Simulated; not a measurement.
# Ca15O16, r2SCAN: a self-consistent calculation at fixed positions

Program: an electronic-structure code (development build), plane waves with its own PAW datasets. The cell is a crystal's, with a point defect. It was generated, and needn't be a real material. It carries a charge of -1 e.

## Input

Lengths are in Å, energies in eV and positions fractional. Keys for the starting density, mixing and convergence are left out.

```yaml
crystal:
  lattice:
    - [-4.76493546, 4.76493546, 4.76493546]
    - [4.76493546, -4.76493546, 4.76493546]
    - [4.76493546, 4.76493546, -4.76493546]
  atoms:
    - { symbol: Ca, position: [0.0, 0.25, 0.75] }
    - { symbol: Ca, position: [0.0, 0.5, 0.5] }
    - { symbol: Ca, position: [0.0, 0.75, 0.25] }
    - { symbol: Ca, position: [0.25, 0.0, 0.75] }
    - { symbol: Ca, position: [0.25, 0.25, 0.5] }
    - { symbol: Ca, position: [0.25, 0.5, 0.25] }
    - { symbol: Ca, position: [0.25, 0.75, 0.0] }
    - { symbol: Ca, position: [0.5, 0.0, 0.5] }
    - { symbol: Ca, position: [0.5, 0.25, 0.25] }
    - { symbol: Ca, position: [0.5, 0.5, 0.0] }
    - { symbol: Ca, position: [0.5, 0.75, 0.75] }
    - { symbol: Ca, position: [0.75, 0.0, 0.25] }
    - { symbol: Ca, position: [0.75, 0.25, 0.0] }
    - { symbol: Ca, position: [0.75, 0.5, 0.75] }
    - { symbol: Ca, position: [0.75, 0.75, 0.5] }
    - { symbol: O, position: [0.5, 0.5, 0.5] }
    - { symbol: O, position: [0.5, 0.75, 0.25] }
    - { symbol: O, position: [0.5, 0.0, 0.0] }
    - { symbol: O, position: [0.5, 0.25, 0.75] }
    - { symbol: O, position: [0.75, 0.5, 0.25] }
    - { symbol: O, position: [0.752804403, 0.752804403, 0.0], spin: 0.1667 }
    - { symbol: O, position: [0.752804403, 0.0, 0.752804403], spin: 0.1667 }
    - { symbol: O, position: [0.75, 0.25, 0.5] }
    - { symbol: O, position: [0.0, 0.5, 0.0] }
    - { symbol: O, position: [0.0, 0.752804403, 0.752804403], spin: 0.1667 }
    - { symbol: O, position: [0.0, 0.0, 0.5] }
    - { symbol: O, position: [0.0, 0.247195597, 0.247195597], spin: 0.1667 }
    - { symbol: O, position: [0.25, 0.5, 0.75] }
    - { symbol: O, position: [0.25, 0.75, 0.5] }
    - { symbol: O, position: [0.247195597, 0.0, 0.247195597], spin: 0.1667 }
    - { symbol: O, position: [0.247195597, 0.247195597, 0.0], spin: 0.1667 }
kpoints:
  mp_grid: { grid: [3, 3, 3], shift: [0.5, 0.5, 0.5] }
magnetization:
  spin_polarized: true
scf:
  occupations: { method: gaussian, width: 0.0222 }
hamiltonian:
  pseudopotentials: { kind: paw }
  xc: r2scan
basis:
  ecutwfc: 500
total_charge: -1
```

## Result

- Free energy: -36466.4347 eV per cell, -1176.3366 eV per atom (its zero depends on the PAW datasets)
- Energy extrapolated to zero smearing: -36466.4341 eV per cell
- Valence electrons: 247
- k-points at the start of the run: 4
- Spin: collinear

Electrons near each atom are the smooth valence density's integral over a sphere (radii in Å: Ca 1.40, O 0.95). The spheres may overlap, only waves up to 11 Å⁻¹ are summed, and the values aren't ionic charges. The spin moments are the program's own, from other spheres that don't overlap.

| Atom | Electrons | Spin moment, μB |
|---|---|---|
| Ca 1 | 8.68 | 0.00 |
| Ca 2 | 8.69 | 0.00 |
| Ca 3 | 8.68 | 0.00 |
| Ca 4 | 8.68 | 0.00 |
| Ca 5 | 8.68 | 0.00 |
| Ca 6 | 8.68 | 0.00 |
| Ca 7 | 8.68 | 0.00 |
| Ca 8 | 8.69 | 0.00 |
| Ca 9 | 8.68 | 0.00 |
| Ca 10 | 8.69 | 0.00 |
| Ca 11 | 8.68 | 0.00 |
| Ca 12 | 8.68 | 0.00 |
| Ca 13 | 8.68 | 0.00 |
| Ca 14 | 8.68 | 0.00 |
| Ca 15 | 8.68 | 0.00 |
| O 16 | 5.72 | 0.00 |
| O 17 | 5.72 | 0.00 |
| O 18 | 5.72 | 0.00 |
| O 19 | 5.72 | 0.00 |
| O 20 | 5.72 | 0.00 |
| O 21 | 5.64 | 0.17 |
| O 22 | 5.64 | 0.17 |
| O 23 | 5.72 | 0.00 |
| O 24 | 5.72 | 0.00 |
| O 25 | 5.64 | 0.17 |
| O 26 | 5.72 | 0.00 |
| O 27 | 5.64 | 0.17 |
| O 28 | 5.72 | 0.00 |
| O 29 | 5.72 | 0.00 |
| O 30 | 5.64 | 0.17 |
| O 31 | 5.64 | 0.17 |

Long-wave Fourier components of the smooth valence density, as the integral over the cell of the density times exp(-iG·r), in electrons:

| h k l | d, Å | Re | Im |
|---|---|---|---|
| 1 0 -1 | 6.739 | -8.02 | 0.00 |
| 1 -1 0 | 6.739 | -8.02 | 0.00 |
| 0 0 1 | 6.739 | -8.02 | 0.00 |
| 0 1 0 | 6.739 | -8.02 | 0.00 |
| 0 1 -1 | 6.739 | -8.02 | 0.00 |
| 1 0 0 | 6.739 | -8.02 | 0.00 |
| 1 -1 -1 | 4.765 | -7.47 | 0.00 |
| 1 1 -1 | 4.765 | -7.47 | 0.00 |
| 1 -1 1 | 4.765 | -7.47 | 0.00 |
| 0 1 1 | 3.891 | -6.35 | 0.00 |
| 0 1 -2 | 3.891 | -6.35 | 0.00 |
| 0 2 -1 | 3.891 | -6.35 | 0.00 |
| 1 0 1 | 3.891 | -6.35 | 0.00 |
| 1 0 -2 | 3.891 | -6.35 | 0.00 |

This state isn't known to be the ground state.
